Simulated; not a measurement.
# TiF3, r2SCAN: a self-consistent calculation at fixed positions

Program: an electronic-structure code (development build), plane waves with its own PAW datasets. The cell is a known structure type with other elements put in, at an estimated volume. It was generated, and needn't be a real material.

## Input

Lengths are in Å, energies in eV and positions fractional. Keys for the starting density, mixing and convergence are left out.

```yaml
crystal:
  lattice:
    - [3.95956053, 0.0, 0.0]
    - [0.0, 3.95956053, 0.0]
    - [0.0, 0.0, 3.95956053]
  symmetry: { detect: false, time_reversal: true }
  atoms:
    - { symbol: Ti, position: [0.0, 0.0, 0.0], spin: 1.0 }
    - { symbol: F, position: [0.5, 0.0, 0.0] }
    - { symbol: F, position: [0.0, 0.5, 0.0] }
    - { symbol: F, position: [0.0, 0.0, 0.5] }
kpoints:
  mp_grid: { grid: [5, 5, 5], shift: [0.5, 0.5, 0.5] }
magnetization:
  spin_polarized: true
scf:
  occupations: { method: fermi_dirac }
hamiltonian:
  pseudopotentials: { kind: paw }
  xc: r2scan
basis:
  ecutwfc: 500
```

## Result

- Free energy: -4939.5027 eV per cell, -1234.8757 eV per atom (its zero depends on the PAW datasets)
- Energy extrapolated to zero smearing: -4939.4643 eV per cell
- Valence electrons: 33
- k-points at the start of the run: 63
- Spin: collinear
- Total spin moment of the cell: about 1.0 μB

Electrons near each atom are the smooth valence density's integral over a sphere (radii in Å: Ti 1.40, F 0.96). The spheres may overlap, only waves up to 11 Å⁻¹ are summed, and the values aren't ionic charges. The spin moments are the program's own, from other spheres that don't overlap.

| Atom | Electrons | Spin moment, μB |
|---|---|---|
| Ti 1 | 11.41 | 0.74 |
| F 2 | 6.77 | -0.01 |
| F 3 | 6.77 | 0.00 |
| F 4 | 6.77 | -0.01 |

Long-wave Fourier components of the smooth valence density, as its integral over the cell times exp(-iG·r), in electrons:

| h k l | d, Å | Re | Im |
|---|---|---|---|
| 0 0 1 | 3.960 | 14.6 | 0.00 |
| 0 1 0 | 3.960 | 14.6 | 0.00 |
| 1 0 0 | 3.960 | 14.6 | 0.00 |
| 0 1 1 | 2.800 | 1.48 | 0.00 |
| 0 1 -1 | 2.800 | 1.48 | 0.00 |
| 1 0 1 | 2.800 | 1.52 | 0.00 |
| 1 0 -1 | 2.800 | 1.45 | 0.00 |
| 1 1 0 | 2.800 | 1.48 | 0.00 |
| 1 -1 0 | 2.800 | 1.48 | 0.00 |
| 1 1 1 | 2.286 | -8.01 | 0.00 |
| 1 1 -1 | 2.286 | -8.04 | 0.00 |
| 1 -1 1 | 2.286 | -8.01 | 0.00 |
| 1 -1 -1 | 2.286 | -8.04 | 0.00 |
| 0 0 2 | 1.980 | 16.7 | 0.00 |

This state isn't known to be the ground state.
